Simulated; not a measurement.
# HfF6K2, a composed functional: a self-consistent calculation at fixed positions

Program: an electronic-structure code (development build), plane waves with its own PAW datasets. The cell is a known structure type with other elements put in, at an estimated volume. It was generated, and needn't be a real material.

## Input

Lengths are in Å, energies in eV and positions fractional. Keys for the starting density, mixing and convergence are left out.

```yaml
crystal:
  lattice:
    - [5.975123, 0.0, 0.0]
    - [-2.987561, 5.174608, 0.0]
    - [0.0, 0.0, 4.690286]
  atoms:
    - { symbol: Hf, position: [0.0, 0.0, 0.0] }
    - { symbol: F, position: [0.167, 0.833, 0.206] }
    - { symbol: F, position: [0.167, 0.334, 0.206] }
    - { symbol: F, position: [0.666, 0.833, 0.206] }
    - { symbol: F, position: [0.833, 0.167, 0.794] }
    - { symbol: F, position: [0.334, 0.167, 0.794] }
    - { symbol: F, position: [0.833, 0.666, 0.794] }
    - { symbol: K, position: [0.3333, 0.6667, 0.691] }
    - { symbol: K, position: [0.6667, 0.3333, 0.309] }
kpoints:
  mp_grid: { grid: [4, 4, 4], shift: [0.0, 0.0, 0.5] }
magnetization:
  spin_polarized: false
scf:
  occupations: { method: fermi_dirac }
  lower_state_search: "off"
hamiltonian:
  pseudopotentials: { kind: paw }
  xc: { exchange: r2scan, correlation: pbe }
basis:
  ecutwfc: 500
```

## Result

- Free energy: -23690.1390 eV per cell, -2632.2377 eV per atom (its zero depends on the PAW datasets)
- Energy extrapolated to zero smearing: -23690.1390 eV per cell
- Valence electrons: 86
- k-points at the start of the run: 20
- Spin: not polarised

Electrons near each atom are the smooth valence density's integral over a sphere (radii in Å: Hf 1.40, F 0.96, K 1.40). The spheres may overlap, only waves up to 11 Å⁻¹ are summed, and the values aren't ionic charges.

| Atom | Electrons |
|---|---|
| Hf 1 | 24.68 |
| F 2 | 6.80 |
| F 3 | 6.80 |
| F 4 | 6.80 |
| F 5 | 6.80 |
| F 6 | 6.80 |
| F 7 | 6.80 |
| K 8 | 7.80 |
| K 9 | 7.80 |

Long-wave Fourier components of the smooth valence density, as the integral over the cell of the density times exp(-iG·r), in electrons:

| h k l | d, Å | Re | Im |
|---|---|---|---|
| 1 0 0 | 5.175 | 21.3 | 0.00 |
| 0 1 0 | 5.175 | 21.3 | 0.00 |
| 1 -1 0 | 5.175 | 21.3 | 0.00 |
| 0 0 1 | 4.690 | 27.0 | 0.00 |
| 1 0 1 | 3.475 | 21.7 | 0.00 |
| 1 0 -1 | 3.475 | 23.2 | 0.00 |
| 0 1 1 | 3.475 | 23.2 | 0.00 |
| 0 1 -1 | 3.475 | 21.7 | 0.00 |
| 1 -1 1 | 3.475 | 23.2 | 0.00 |
| 1 -1 -1 | 3.475 | 21.7 | 0.00 |
| 1 1 0 | 2.988 | 16.2 | 0.00 |
| 2 -1 0 | 2.988 | 16.2 | 0.00 |
| 1 -2 0 | 2.988 | 16.2 | 0.00 |
| 2 0 0 | 2.587 | -3.99 | 0.00 |

This state isn't known to be the ground state.
